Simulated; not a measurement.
# Cu2Yb2Ge2, PBE: a self-consistent calculation at fixed positions

Program: an electronic-structure code (development build), plane waves with its own PAW datasets. The cell is disordered. It was generated, and needn't be a real material.

## Input

Lengths are in Å, energies in eV and positions fractional. Keys for the starting density, mixing and convergence are left out.

```yaml
crystal:
  lattice:
    - [4.859861, 0.466977, 0.606357]
    - [0.025921, 4.736437, -0.503913]
    - [0.272193, 1.064901, 5.011584]
  atoms:
    - { symbol: Cu, position: [0.873869, 0.884557, 0.389468] }
    - { symbol: Cu, position: [0.552063, 0.918859, 0.931012] }
    - { symbol: Yb, position: [0.34613, 0.171997, 0.414403] }
    - { symbol: Yb, position: [0.898429, 0.423851, 0.076846] }
    - { symbol: Ge, position: [0.308542, 0.643325, 0.68752] }
    - { symbol: Ge, position: [0.776418, 0.409819, 0.601676] }
kpoints:
  mp_grid: { grid: [4, 4, 4], shift: [0.0, 0.5, 0.5] }
magnetization:
  spin_polarized: false
scf:
  occupations: { method: fermi_dirac }
  lower_state_search: "off"
hamiltonian:
  pseudopotentials: { kind: paw }
  xc: pbe
basis:
  ecutwfc: 420
```

## Result

- Free energy: -49429.4131 eV per cell, -8238.2355 eV per atom (its zero depends on the PAW datasets)
- Energy extrapolated to zero smearing: -49429.3202 eV per cell
- Valence electrons: 114
- k-points at the start of the run: 32
- Spin: not polarised

Electrons near each atom are the smooth valence density's integral over a sphere (radii in Å: Cu 1.40, Yb 1.40, Ge 1.40). The spheres may overlap, only waves up to 11 Å⁻¹ are summed, and the values aren't ionic charges.

| Atom | Electrons |
|---|---|
| Cu 1 | 18.50 |
| Cu 2 | 18.38 |
| Yb 3 | 22.24 |
| Yb 4 | 22.27 |
| Ge 5 | 13.11 |
| Ge 6 | 13.25 |

Long-wave Fourier components of the smooth valence density, as the integral over the cell of the density times exp(-iG·r), in electrons:

| h k l | d, Å | Re | Im |
|---|---|---|---|
| 0 0 1 | 5.015 | -11.3 | -5.47 |
| 1 0 0 | 4.816 | -1.69 | 13.6 |
| 0 1 0 | 4.727 | 1.73 | -4.59 |
| 1 0 1 | 3.848 | 5.54 | -3.49 |
| 0 1 1 | 3.603 | -21.2 | -3.45 |
| 1 1 0 | 3.495 | -25.8 | -7.90 |
| 0 1 -1 | 3.297 | 4.30 | 16.3 |
| 1 -1 0 | 3.264 | -16.2 | -4.59 |
| 1 0 -1 | 3.191 | -5.63 | 29.3 |
| 1 1 1 | 3.181 | -5.50 | -6.27 |
| 1 -1 1 | 2.820 | -48.1 | 3.62 |
| 1 -1 -1 | 2.658 | -16.7 | 37.4 |
| 1 1 -1 | 2.631 | -18.5 | -35.1 |
| 0 0 2 | 2.507 | 22.5 | 9.82 |

This state isn't known to be the ground state.
